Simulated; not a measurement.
# F6K2Ru, PBEsol: a self-consistent calculation at fixed positions

Program: an electronic-structure code (development build), plane waves with its own PAW datasets. The cell is a known structure type with other elements put in, then strained and with its atoms displaced. It was generated, and needn't be a real material.

## Input

Lengths are in Å, energies in eV and positions fractional. Keys for the starting density, mixing and convergence are left out.

```yaml
crystal:
  lattice:
    - [5.889406, -0.002905, -0.002329]
    - [-2.947219, 5.091249, -0.01183]
    - [-0.001871, -0.012054, 4.738284]
  atoms:
    - { symbol: F, position: [0.162402, 0.839011, 0.226913] }
    - { symbol: F, position: [0.173737, 0.33533, 0.218235] }
    - { symbol: F, position: [0.673982, 0.843648, 0.219227] }
    - { symbol: F, position: [0.839159, 0.168399, 0.770944] }
    - { symbol: F, position: [0.313597, 0.153798, 0.775469] }
    - { symbol: F, position: [0.835826, 0.675289, 0.78446] }
    - { symbol: K, position: [0.328247, 0.662247, 0.713854] }
    - { symbol: K, position: [0.668321, 0.340385, 0.30057] }
    - { symbol: Ru, position: [0.002823, 0.99765, 0.005412] }
kpoints:
  mp_grid: { grid: [4, 4, 4], shift: [0.0, 0.0, 0.5] }
magnetization:
  spin_polarized: false
scf:
  occupations: { method: gaussian, width: 0.1029 }
  lower_state_search: "off"
hamiltonian:
  pseudopotentials: { kind: paw }
  xc: pbesol
basis:
  ecutwfc: 420
```

## Result

- Free energy: -13654.6957 eV per cell, -1517.1884 eV per atom (its zero depends on the PAW datasets)
- Energy extrapolated to zero smearing: -13654.6346 eV per cell
- Valence electrons: 76
- k-points at the start of the run: 32
- Spin: not polarised

Electrons near each atom are the smooth valence density's integral over a sphere (radii in Å: F 0.96, K 1.40, Ru 1.40). The spheres may overlap, only waves up to 11 Å⁻¹ are summed, and the values aren't ionic charges.

| Atom | Electrons |
|---|---|
| F 1 | 6.67 |
| F 2 | 6.66 |
| F 3 | 6.66 |
| F 4 | 6.65 |
| F 5 | 6.68 |
| F 6 | 6.67 |
| K 7 | 7.80 |
| K 8 | 7.79 |
| Ru 9 | 15.56 |

Long-wave Fourier components of the smooth valence density, as its integral over the cell times exp(-iG·r), in electrons:

| h k l | d, Å | Re | Im |
|---|---|---|---|
| 1 -1 0 | 5.100 | 13.5 | -0.38 |
| 1 0 0 | 5.096 | 13.8 | -0.72 |
| 0 1 0 | 5.090 | 13.1 | 0.34 |
| 0 0 1 | 4.738 | 15.5 | -0.22 |
| 0 1 -1 | 3.477 | 12.7 | 1.03 |
| 1 0 -1 | 3.475 | 12.9 | -0.91 |
| 1 -1 1 | 3.474 | 13.3 | -0.33 |
| 1 -1 -1 | 3.468 | 13.7 | 0.63 |
| 1 0 1 | 3.464 | 13.2 | -0.06 |
| 0 1 1 | 3.459 | 13.1 | 0.77 |
| 2 -1 0 | 2.945 | 8.42 | -1.36 |
| 1 -2 0 | 2.941 | 8.31 | -0.77 |
| 1 1 0 | 2.939 | 8.47 | -0.12 |
| 2 -2 0 | 2.550 | -11.2 | -1.23 |

This state isn't known to be the ground state.
